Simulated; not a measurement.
# Cu4O12As4, PBE +U: a self-consistent calculation at fixed positions

Program: an electronic-structure code (development build), plane waves with its own PAW datasets. The cell is a known structure type with other elements put in, at an estimated volume. It was generated, and needn't be a real material.

## Input

Lengths are in Å, energies in eV and positions fractional. Keys for the starting density, mixing and convergence are left out.

```yaml
crystal:
  lattice:
    - [2.54829228, 4.4137666, 0.0]
    - [-2.54829228, 4.4137666, 0.0]
    - [0.0, -5.8850228, 10.57283161]
  atoms:
    - { symbol: Cu, position: [0.0, 0.0, 0.0] }
    - { symbol: Cu, position: [0.0, 0.0, 0.5] }
    - { symbol: Cu, position: [0.5, 0.5, 0.25] }
    - { symbol: Cu, position: [0.5, 0.5, 0.75] }
    - { symbol: O, position: [0.95, 0.25, 0.375] }
    - { symbol: O, position: [0.95, 0.25, 0.875] }
    - { symbol: O, position: [0.55, 0.95, 0.375] }
    - { symbol: O, position: [0.55, 0.95, 0.875] }
    - { symbol: O, position: [0.25, 0.55, 0.375] }
    - { symbol: O, position: [0.25, 0.55, 0.875] }
    - { symbol: O, position: [0.05, 0.75, 0.125] }
    - { symbol: O, position: [0.05, 0.75, 0.625] }
    - { symbol: O, position: [0.45, 0.05, 0.125] }
    - { symbol: O, position: [0.45, 0.05, 0.625] }
    - { symbol: O, position: [0.75, 0.45, 0.125] }
    - { symbol: O, position: [0.75, 0.45, 0.625] }
    - { symbol: As, position: [0.25, 0.25, 0.375] }
    - { symbol: As, position: [0.25, 0.25, 0.875] }
    - { symbol: As, position: [0.75, 0.75, 0.125] }
    - { symbol: As, position: [0.75, 0.75, 0.625] }
kpoints:
  mp_grid: { grid: [4, 4, 2], shift: [0.0, 0.0, 0.5] }
magnetization:
  spin_polarized: true
scf:
  occupations: { method: fermi_dirac }
hamiltonian:
  pseudopotentials: { kind: paw }
  xc: pbe
  hubbard: { projectors: atomic, sites: [{ species: Cu, l: d, u_eff: 5.43 }] }
basis:
  ecutwfc: 420
```

## Result

- Free energy: -52709.4791 eV per cell, -2635.4740 eV per atom (its zero depends on the PAW datasets)
- Energy extrapolated to zero smearing: -52709.4740 eV per cell
- Valence electrons: 208
- k-points at the start of the run: 16 (the crystal's symmetry wasn't imposed)
- Spin: collinear, with every site's spin moment under 0.01 μB

Electrons near each atom are the smooth valence density's integral over a sphere (radii in Å: Cu 1.40, O 0.95, As 1.40). The spheres may overlap, only waves up to 11 Å⁻¹ are summed, and the values aren't ionic charges.

| Atom | Electrons |
|---|---|
| Cu 1 | 18.39 |
| Cu 2 | 18.39 |
| Cu 3 | 18.39 |
| Cu 4 | 18.39 |
| O 5 | 5.94 |
| O 6 | 5.94 |
| O 7 | 5.94 |
| O 8 | 5.94 |
| O 9 | 5.94 |
| O 10 | 5.94 |
| O 11 | 5.94 |
| O 12 | 5.94 |
| O 13 | 5.94 |
| O 14 | 5.94 |
| O 15 | 5.94 |
| O 16 | 5.94 |
| As 17 | 18.08 |
| As 18 | 18.08 |
| As 19 | 18.08 |
| As 20 | 18.08 |

Long-wave Fourier components of the smooth valence density, as its integral over the cell times exp(-iG·r), in electrons:

| h k l | d, Å | Re | Im |
|---|---|---|---|
| 0 1 -2 | 3.857 | 11.7 | 0.00 |
| 1 0 -2 | 3.857 | 11.7 | 0.00 |
| 1 1 0 | 3.857 | 11.7 | 0.00 |
| 0 1 2 | 2.950 | 104 | 0.00 |
| 1 0 2 | 2.950 | 104 | 0.00 |
| 1 1 -4 | 2.950 | 104 | 0.00 |
| 0 0 4 | 2.643 | -30.6 | 0.00 |
| 1 -1 0 | 2.548 | 66.4 | 0.00 |
| 1 2 -2 | 2.548 | 66.4 | 0.00 |
| 2 1 -2 | 2.548 | 66.4 | 0.00 |
| 1 -1 2 | 2.296 | -35.7 | 0.00 |
| 1 -1 -2 | 2.296 | 35.7 | 0.00 |
| 1 2 -4 | 2.296 | 35.7 | 0.00 |
| 2 1 -4 | 2.296 | -35.7 | 0.00 |

This state isn't known to be the ground state.
